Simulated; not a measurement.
# La6S8, PBE: a self-consistent calculation at fixed positions

Program: an electronic-structure code (development build), plane waves with its own PAW datasets. The cell is a known structure type with other elements put in, then strained and with its atoms displaced. It was generated, and needn't be a real material.

## Input

Lengths are in Å, energies in eV and positions fractional. Keys for the starting density, mixing and convergence are left out.

```yaml
crystal:
  lattice:
    - [-4.111484, 4.03785, 4.164032]
    - [4.112429, -4.022311, 4.149438]
    - [4.200657, 4.111485, -4.148494]
  atoms:
    - { symbol: La, position: [0.248355, 0.612814, 0.358139] }
    - { symbol: La, position: [0.385616, 0.262401, 0.62133] }
    - { symbol: La, position: [0.729764, 0.870731, 0.124097] }
    - { symbol: La, position: [0.145419, 0.753975, 0.884251] }
    - { symbol: La, position: [0.596524, 0.3729, 0.237045] }
    - { symbol: La, position: [0.878728, 0.115762, 0.75128] }
    - { symbol: S, position: [0.153434, 0.15354, 0.163314] }
    - { symbol: S, position: [0.865518, 0.499067, 0.007183] }
    - { symbol: S, position: [0.49156, 0.987302, 0.362457] }
    - { symbol: S, position: [0.002899, 0.871382, 0.499437] }
    - { symbol: S, position: [0.377953, 0.513135, 0.017899] }
    - { symbol: S, position: [0.646508, 0.666825, 0.670085] }
    - { symbol: S, position: [0.992405, 0.366595, 0.521884] }
    - { symbol: S, position: [0.507633, 0.996826, 0.850979] }
kpoints:
  mp_grid: { grid: [3, 3, 3], shift: [0.0, 0.0, 0.5] }
magnetization:
  spin_polarized: false
scf:
  occupations: { method: fermi_dirac }
  lower_state_search: "off"
hamiltonian:
  pseudopotentials: { kind: paw }
  xc: pbe
basis:
  ecutwfc: 420
```

## Result

- Free energy: -44743.2444 eV per cell, -3195.9460 eV per atom (its zero depends on the PAW datasets)
- Energy extrapolated to zero smearing: -44743.1258 eV per cell
- Valence electrons: 114
- k-points at the start of the run: 14
- Spin: not polarised

Electrons near each atom are the smooth valence density's integral over a sphere (radii in Å: La 1.40, S 1.32). The spheres may overlap, only waves up to 11 Å⁻¹ are summed, and the values aren't ionic charges.

| Atom | Electrons |
|---|---|
| La 1 | 8.44 |
| La 2 | 8.39 |
| La 3 | 8.46 |
| La 4 | 8.39 |
| La 5 | 8.43 |
| La 6 | 8.41 |
| S 7 | 5.58 |
| S 8 | 5.54 |
| S 9 | 5.60 |
| S 10 | 5.54 |
| S 11 | 5.71 |
| S 12 | 5.57 |
| S 13 | 5.51 |
| S 14 | 5.56 |

Long-wave Fourier components of the smooth valence density, as its integral over the cell times exp(-iG·r), in electrons:

| h k l | d, Å | Re | Im |
|---|---|---|---|
| 0 0 1 | 5.883 | 1.52 | -0.80 |
| 0 1 0 | 5.878 | -0.16 | 1.00 |
| 1 0 -1 | 5.877 | 1.19 | -1.14 |
| 1 0 0 | 5.830 | -3.35 | -1.32 |
| 0 1 -1 | 5.808 | -1.16 | 0.08 |
| 1 -1 0 | 5.756 | 1.09 | 2.70 |
| 1 1 -1 | 4.157 | -0.29 | -1.58 |
| 1 -1 -1 | 4.156 | -0.55 | 1.19 |
| 1 -1 1 | 4.074 | -1.40 | -0.71 |
| 0 1 1 | 3.409 | 0.52 | 9.66 |
| 1 0 -2 | 3.405 | -1.88 | -6.71 |
| 1 1 0 | 3.399 | 1.71 | 7.62 |
| 1 1 -2 | 3.390 | -1.86 | -8.03 |
| 1 0 1 | 3.377 | -1.62 | 8.39 |

This state isn't known to be the ground state.
